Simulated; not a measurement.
# MnNbF6, PBE: a self-consistent calculation at fixed positions

Program: an electronic-structure code (development build), plane waves with its own PAW datasets. The cell is disordered. It was generated, and needn't be a real material.

## Input

Lengths are in Å, energies in eV and positions fractional. Keys for the starting density, mixing and convergence are left out.

```yaml
crystal:
  lattice:
    - [5.424025, 0.054088, 0.803689]
    - [-0.183971, 4.036199, -0.261832]
    - [-0.117074, 0.246685, 5.665667]
  atoms:
    - { symbol: Mn, position: [0.712177, 0.447692, 0.588531] }
    - { symbol: Nb, position: [0.184601, 0.282757, 0.958669] }
    - { symbol: F, position: [0.466531, 0.037165, 0.331185] }
    - { symbol: F, position: [0.672067, 0.194462, 0.036529] }
    - { symbol: F, position: [0.824432, 0.757341, 0.97486] }
    - { symbol: F, position: [0.201162, 0.679281, 0.37155] }
    - { symbol: F, position: [0.135825, 0.187256, 0.462448] }
    - { symbol: F, position: [0.883493, 0.918382, 0.301594] }
kpoints:
  mp_grid: { grid: [4, 5, 3], shift: [0.5, 0.5, 0.5] }
magnetization:
  spin_polarized: false
scf:
  occupations: { method: fermi_dirac }
  lower_state_search: "off"
hamiltonian:
  pseudopotentials: { kind: paw }
  xc: pbe
basis:
  ecutwfc: 420
```

## Result

- Free energy: -13281.3135 eV per cell, -1660.1642 eV per atom (its zero depends on the PAW datasets)
- Energy extrapolated to zero smearing: -13281.0024 eV per cell
- Valence electrons: 70
- k-points at the start of the run: 30
- Spin: not polarised

Electrons near each atom are the smooth valence density's integral over a sphere (radii in Å: Mn 1.40, Nb 1.40, F 0.96). The spheres may overlap, only waves up to 11 Å⁻¹ are summed, and the values aren't ionic charges.

| Atom | Electrons |
|---|---|
| Mn 1 | 13.43 |
| Nb 2 | 10.46 |
| F 3 | 6.49 |
| F 4 | 6.53 |
| F 5 | 6.52 |
| F 6 | 6.50 |
| F 7 | 6.52 |
| F 8 | 6.53 |

Long-wave Fourier components of the smooth valence density, as the integral over the cell of the density times exp(-iG·r), in electrons:

| h k l | d, Å | Re | Im |
|---|---|---|---|
| 0 0 1 | 5.626 | -4.61 | -9.18 |
| 1 0 0 | 5.435 | 5.50 | 6.92 |
| 1 0 1 | 4.180 | -4.36 | 0.35 |
| 0 1 0 | 4.044 | 0.38 | -10.2 |
| 1 0 -1 | 3.684 | 7.66 | 2.54 |
| 1 -1 0 | 3.312 | 4.66 | -8.36 |
| 0 1 -1 | 3.307 | -0.98 | 12.3 |
| 0 1 1 | 3.261 | 10.2 | -16.4 |
| 1 1 0 | 3.181 | -4.39 | 0.92 |
| 1 -1 1 | 2.972 | 9.72 | 12.7 |
| 1 1 1 | 2.845 | 1.63 | 13.1 |
| 0 0 2 | 2.813 | 16.9 | 8.74 |
| 1 -1 -1 | 2.750 | 0.10 | 2.79 |
| 2 0 0 | 2.717 | -18.0 | -9.71 |

This state isn't known to be the ground state. Spin polarisation was switched off, and a magnetic state may lie much lower.
